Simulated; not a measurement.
# Lu2K2O2, a composed functional: a self-consistent calculation at fixed positions

Program: an electronic-structure code (development build), plane waves with its own PAW datasets. The cell is a known structure type with other elements put in, at an estimated volume. It was generated, and needn't be a real material.

## Input

Lengths are in Å, energies in eV and positions fractional. Keys for the starting density, mixing and convergence are left out.

```yaml
crystal:
  lattice:
    - [3.799522, 0.0, 0.0]
    - [0.0, 3.799522, 0.0]
    - [0.0, 0.0, 9.048543]
  atoms:
    - { symbol: Lu, position: [0.75, 0.75, 0.38386] }
    - { symbol: Lu, position: [0.25, 0.25, 0.61614] }
    - { symbol: K, position: [0.25, 0.25, 0.17918] }
    - { symbol: K, position: [0.75, 0.75, 0.82082] }
    - { symbol: O, position: [0.75, 0.25, 0.5] }
    - { symbol: O, position: [0.25, 0.75, 0.5] }
kpoints:
  mp_grid: { grid: [3, 3, 1], shift: [0, 0, 0] }
magnetization:
  spin_polarized: false
scf:
  occupations: { method: fermi_dirac, width: 0.0195 }
hamiltonian:
  pseudopotentials: { kind: paw }
  xc: { preset: r2scan0, exx: 0.397 }
basis:
  ecutwfc: 500
```

## Result

The hybrid ran on the mesh above. Its free energy and density were then corrected to a 5×5×2 mesh, by adding the change that an r2SCAN run showed between the two meshes.

- Free energy: -33696.3645 eV per cell, -5616.0607 eV per atom (its zero depends on the PAW datasets)
- Valence electrons: 80
- k-points at the start of the run: 3
- Spin: not polarised

Electrons near each atom are the smooth valence density's integral over a sphere (radii in Å: Lu 1.40, K 1.40, O 0.95). The spheres may overlap, only waves up to 11 Å⁻¹ are summed, and the values aren't ionic charges.

| Atom | Electrons |
|---|---|
| Lu 1 | 23.13 |
| Lu 2 | 23.13 |
| K 3 | 7.95 |
| K 4 | 7.95 |
| O 5 | 5.89 |
| O 6 | 5.89 |

Long-wave Fourier components of the smooth valence density, as its integral over the cell times exp(-iG·r), in electrons:

| h k l | d, Å | Re | Im |
|---|---|---|---|
| 0 0 1 | 9.049 | -39.7 | 0.00 |
| 0 0 2 | 4.524 | 6.74 | 0.00 |
| 0 1 1 | 3.503 | 14.9 | 0.00 |
| 0 1 -1 | 3.503 | -14.9 | 0.00 |
| 1 0 1 | 3.503 | 14.9 | 0.00 |
| 1 0 -1 | 3.503 | -14.9 | 0.00 |
| 0 0 3 | 3.016 | 0.31 | 0.00 |
| 0 1 2 | 2.910 | -41.0 | 0.00 |
| 0 1 -2 | 2.910 | 41.0 | 0.00 |
| 1 0 2 | 2.910 | -41.0 | 0.00 |
| 1 0 -2 | 2.910 | 41.0 | 0.00 |
| 1 1 0 | 2.687 | -32.7 | 0.00 |
| 1 -1 0 | 2.687 | 32.7 | 0.00 |
| 1 1 1 | 2.575 | 11.3 | 0.00 |

This state isn't known to be the ground state.
